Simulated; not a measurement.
# CsAs4C6Br, RPBE: a self-consistent calculation at fixed positions

Program: an electronic-structure code (development build), plane waves with its own PAW datasets. The cell is a known structure type with other elements put in, at an estimated volume. It was generated, and needn't be a real material.

## Input

Lengths are in Å, energies in eV and positions fractional. Keys for the starting density, mixing and convergence are left out.

```yaml
crystal:
  lattice:
    - [5.258649, 0.0, 0.0]
    - [-2.629324, 4.554128, 0.0]
    - [0.0, 0.0, 8.957808]
  atoms:
    - { symbol: Cs, position: [0.0, 0.0, 0.5] }
    - { symbol: As, position: [0.33333, 0.66667, 0.20796] }
    - { symbol: As, position: [0.66666, 0.33333, 0.20796] }
    - { symbol: As, position: [0.33333, 0.66667, 0.79204] }
    - { symbol: As, position: [0.66667, 0.33334, 0.79204] }
    - { symbol: C, position: [0.5, 0.0, 0.3171] }
    - { symbol: C, position: [0.5, 0.5, 0.3171] }
    - { symbol: C, position: [0.0, 0.5, 0.3171] }
    - { symbol: C, position: [0.0, 0.5, 0.6829] }
    - { symbol: C, position: [0.5, 0.5, 0.6829] }
    - { symbol: C, position: [0.5, 0.0, 0.6829] }
    - { symbol: Br, position: [0.0, 0.0, 0.0] }
kpoints:
  mp_grid: { grid: [4, 4, 2], shift: [0.0, 0.0, 0.0] }
magnetization:
  spin_polarized: false
scf:
  occupations: { method: fermi_dirac, width: 0.0211 }
  lower_state_search: "off"
hamiltonian:
  pseudopotentials: { kind: paw }
  xc: rpbe
basis:
  ecutwfc: 420
```

## Result

- Free energy: -29406.7674 eV per cell, -2450.5640 eV per atom (its zero depends on the PAW datasets)
- Energy extrapolated to zero smearing: -29406.7570 eV per cell
- Valence electrons: 100
- k-points at the start of the run: 8
- Spin: not polarised

Electrons near each atom are the smooth valence density's integral over a sphere (radii in Å: Cs 1.40, As 1.40, C 1.06, Br 1.40). The spheres may overlap, only waves up to 11 Å⁻¹ are summed, and the values aren't ionic charges.

| Atom | Electrons |
|---|---|
| Cs 1 | 6.72 |
| As 2 | 15.15 |
| As 3 | 15.15 |
| As 4 | 15.15 |
| As 5 | 15.15 |
| C 6 | 3.86 |
| C 7 | 3.86 |
| C 8 | 3.86 |
| C 9 | 3.86 |
| C 10 | 3.86 |
| C 11 | 3.86 |
| Br 12 | 6.04 |

Long-wave Fourier components of the smooth valence density, as its integral over the cell times exp(-iG·r), in electrons:

| h k l | d, Å | Re | Im |
|---|---|---|---|
| 0 0 1 | 8.958 | 4.00 | 0.00 |
| 0 1 0 | 4.554 | -20.6 | 0.00 |
| 1 0 0 | 4.554 | -20.6 | 0.00 |
| 1 -1 0 | 4.554 | -20.6 | 0.00 |
| 0 0 2 | 4.479 | -44.2 | 0.00 |
| 0 1 1 | 4.060 | -4.02 | 0.00 |
| 0 1 -1 | 4.060 | -4.02 | 0.00 |
| 1 0 1 | 4.060 | -4.02 | 0.00 |
| 1 0 -1 | 4.060 | -4.02 | 0.00 |
| 1 -1 1 | 4.060 | -4.02 | 0.00 |
| 1 -1 -1 | 4.060 | -4.02 | 0.00 |
| 0 1 2 | 3.193 | 27.8 | 0.00 |
| 0 1 -2 | 3.193 | 27.8 | 0.00 |
| 1 0 2 | 3.193 | 27.8 | 0.00 |

This state isn't known to be the ground state.
